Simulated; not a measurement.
# NiMn2FeN, PBE: a self-consistent calculation at fixed positions

Program: an electronic-structure code (development build), plane waves with its own PAW datasets. The cell is a crystal's, with a point defect. It was generated, and needn't be a real material.

## Input

Lengths are in Å, energies in eV and positions fractional. Keys for the starting density, mixing and convergence are left out.

```yaml
crystal:
  lattice:
    - [3.886252, -0.012651, 0.093781]
    - [-0.012651, 3.851466, -0.038855]
    - [0.093781, -0.038855, 3.851553]
  atoms:
    - { symbol: Ni, position: [0.009999, 0.00607, 0.027948] }
    - { symbol: Mn, position: [0.972981, 0.476786, 0.473955] }
    - { symbol: Fe, position: [0.50367, 0.014173, 0.509454] }
    - { symbol: Mn, position: [0.508903, 0.53592, 0.00075] }
    - { symbol: "N", position: [0.510392, 0.514817, 0.524332] }
kpoints:
  mp_grid: { grid: [5, 5, 5], shift: [0.5, 0.0, 0.5] }
magnetization:
  spin_polarized: false
scf:
  occupations: { method: fermi_dirac }
  lower_state_search: "off"
hamiltonian:
  pseudopotentials: { kind: paw }
  xc: pbe
basis:
  ecutwfc: 420
```

## Result

- Free energy: -18501.2629 eV per cell, -3700.2526 eV per atom (its zero depends on the PAW datasets)
- Energy extrapolated to zero smearing: -18501.1118 eV per cell
- Valence electrons: 69
- k-points at the start of the run: 63
- Spin: not polarised

Electrons near each atom are the smooth valence density's integral over a sphere (radii in Å: Ni 1.38, Mn 1.40, Fe 1.40, N 1.02). The spheres may overlap, only waves up to 11 Å⁻¹ are summed, and the values aren't ionic charges.

| Atom | Electrons |
|---|---|
| Ni 1 | 17.52 |
| Mn 2 | 15.04 |
| Fe 3 | 16.15 |
| Mn 4 | 15.05 |
| N 5 | 5.23 |

Long-wave Fourier components of the smooth valence density, as its integral over the cell times exp(-iG·r), in electrons:

| h k l | d, Å | Re | Im |
|---|---|---|---|
| 1 0 0 | 3.883 | -1.86 | 2.31 |
| 0 1 0 | 3.851 | 0.82 | -0.44 |
| 0 0 1 | 3.848 | -1.66 | -3.27 |
| 1 0 1 | 2.802 | 7.41 | -7.40 |
| 0 1 -1 | 2.749 | 5.31 | 4.30 |
| 1 -1 0 | 2.742 | 5.07 | 0.45 |
| 1 1 0 | 2.726 | 5.24 | -6.37 |
| 0 1 1 | 2.695 | 4.66 | 3.27 |
| 1 0 -1 | 2.669 | 7.08 | 2.52 |
| 1 -1 1 | 2.286 | 34.9 | 1.08 |
| 1 1 1 | 2.246 | 33.1 | -2.42 |
| 1 1 -1 | 2.204 | 33.9 | -0.62 |
| 1 -1 -1 | 2.184 | 33.7 | 2.67 |
| 2 0 0 | 1.941 | 34.2 | -0.28 |

This state isn't known to be the ground state.
